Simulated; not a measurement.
# CsBr, r2SCAN with spin-orbit coupling: a self-consistent calculation at fixed positions

Program: an electronic-structure code (development build), plane waves with its own PAW datasets. The cell is a known structure type with other elements put in, then strained and with its atoms displaced. It was generated, and needn't be a real material.

## Input

Lengths are in Å, energies in eV and positions fractional. Keys for the starting density, mixing and convergence are left out.

```yaml
crystal:
  lattice:
    - [-0.021013, 3.631561, 3.580825]
    - [3.592745, -0.005488, 3.565299]
    - [3.578061, 3.601351, 0.009197]
  atoms:
    - { symbol: Cs, position: [0.994134, 0.009228, 0.99963] }
    - { symbol: Br, position: [0.493214, 0.501397, 0.505654] }
kpoints:
  mp_grid: { grid: [4, 4, 4], shift: [0.5, 0.5, 0.0] }
magnetization:
  noncollinear: true
  spin_orbit: true
scf:
  occupations: { method: fermi_dirac }
hamiltonian:
  pseudopotentials: { kind: paw_fr }
  xc: r2scan
basis:
  ecutwfc: 500
```

## Result

- Free energy: -8466.5436 eV per cell, -4233.2718 eV per atom (its zero depends on the PAW datasets)
- Energy extrapolated to zero smearing: -8466.5436 eV per cell
- Valence electrons: 16
- k-points at the start of the run: 32
- Spin: spinor wavefunctions, with every site's spin moment under 0.01 μB

Electrons near each atom are the smooth valence density's integral over a sphere (radii in Å: Cs 1.40, Br 1.40). The spheres may overlap, only waves up to 11 Å⁻¹ are summed, and the values aren't ionic charges.

| Atom | Electrons |
|---|---|
| Cs 1 | 6.69 |
| Br 2 | 6.12 |

Long-wave Fourier components of the smooth valence density, as its integral over the cell times exp(-iG·r), in electrons:

| h k l | d, Å | Re | Im |
|---|---|---|---|
| 1 0 0 | 4.176 | 0.30 | -0.02 |
| 0 1 0 | 4.152 | 0.29 | -0.24 |
| 1 1 1 | 4.144 | 0.29 | -0.08 |
| 0 0 1 | 4.130 | 0.30 | 0.17 |
| 1 0 1 | 3.619 | 8.07 | 0.19 |
| 0 1 1 | 3.596 | 7.99 | -0.40 |
| 1 1 0 | 3.568 | 7.91 | 0.05 |
| 1 -1 0 | 2.563 | 3.99 | 0.29 |
| 2 1 1 | 2.550 | 3.94 | 0.12 |
| 1 1 2 | 2.538 | 3.88 | -0.10 |
| 1 0 -1 | 2.535 | 3.86 | 0.22 |
| 0 1 -1 | 2.532 | 3.85 | -0.06 |
| 1 2 1 | 2.531 | 3.84 | -0.17 |
| 2 0 1 | 2.189 | -0.05 | 0.03 |

This state isn't known to be the ground state.
